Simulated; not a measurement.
# O2AgCu, PBEsol +U with spin-orbit coupling: a self-consistent calculation at fixed positions

Program: an electronic-structure code (development build), plane waves with its own PAW datasets. The cell is a known structure type with other elements put in, at an estimated volume. It was generated, and needn't be a real material.

## Input

Lengths are in Å, energies in eV and positions fractional. Keys for the starting density, mixing and convergence are left out.

```yaml
crystal:
  lattice:
    - [1.489157, 2.579296, 0.0]
    - [-1.489157, 2.579296, 0.0]
    - [0.0, -1.719527, 6.150059]
  atoms:
    - { symbol: O, position: [0.125, 0.125, 0.375] }
    - { symbol: O, position: [0.875, 0.875, 0.625] }
    - { symbol: Ag, position: [0.0, 0.0, 0.0] }
    - { symbol: Cu, position: [0.5, 0.5, 0.5], spin: 1, spin_axis: [-0.05792, 0.3791, 0.92354] }
kpoints:
  mp_grid: { grid: [7, 7, 3], shift: [0.0, 0.0, 0.0] }
magnetization:
  noncollinear: true
  spin_orbit: true
scf:
  occupations: { method: fermi_dirac, width: 0.0319 }
hamiltonian:
  pseudopotentials: { kind: paw_fr }
  xc: pbesol
  hubbard:
    projectors: all-electron-ortho-atomic
    sites: [{ species: Cu, l: d, u_eff: 6.59 }]
basis:
  ecutwfc: 420
```

## Result

- Free energy: -15228.7018 eV per cell, -3807.1754 eV per atom (its zero depends on the PAW datasets)
- Energy extrapolated to zero smearing: -15228.6994 eV per cell
- Valence electrons: 50
- k-points at the start of the run: 74
- Spin: spinor wavefunctions
- Total spin moment of the cell: about (-0.2, 1.7, 0.0) μB

Electrons near each atom are the smooth valence density's integral over a sphere (radii in Å: O 0.95, Ag 1.40, Cu 1.40). The spheres may overlap, only waves up to 11 Å⁻¹ are summed, and the values aren't ionic charges. The spin moments are the program's own, under a smooth weight round each atom that overlaps its neighbours', so an atom can show some of a neighbour's spin and they needn't add up to the total.

| Atom | Electrons | Spin moment (x, y, z), μB |
|---|---|---|
| O 1 | 5.62 | -0.08, 0.54, 0.01 |
| O 2 | 5.62 | -0.08, 0.54, 0.01 |
| Ag 3 | 17.90 | -0.01, 0.04, 0.00 |
| Cu 4 | 20.25 | -0.13, 0.89, 0.02 |

Eigenvalues of the Hubbard occupation matrices (spin and orbital together):

- Cu 4 3d: 0.63 0.64 0.98 0.98 0.99 0.99 0.99 0.99 1.00 1.00

Long-wave Fourier components of the smooth valence density, as the integral over the cell of the density times exp(-iG·r), in electrons:

| h k l | d, Å | Re | Im |
|---|---|---|---|
| 0 0 1 | 6.150 | -8.48 | 0.00 |
| 0 0 2 | 3.075 | 27.3 | 0.00 |
| 1 0 0 | 2.554 | 3.21 | 0.00 |
| 0 1 0 | 2.554 | 3.21 | 0.00 |
| 1 1 -1 | 2.554 | 3.21 | 0.00 |
| 1 1 0 | 2.484 | 23.9 | 0.00 |
| 1 0 -1 | 2.484 | 23.9 | 0.00 |
| 0 1 -1 | 2.484 | 23.9 | 0.00 |
| 1 0 1 | 2.251 | 15.2 | 0.00 |
| 0 1 1 | 2.251 | 15.2 | 0.00 |
| 1 1 -2 | 2.251 | 15.2 | 0.00 |
| 1 1 1 | 2.114 | -7.33 | 0.00 |
| 1 0 -2 | 2.114 | -7.33 | 0.00 |
| 0 1 -2 | 2.114 | -7.33 | 0.00 |

This state isn't known to be the ground state.
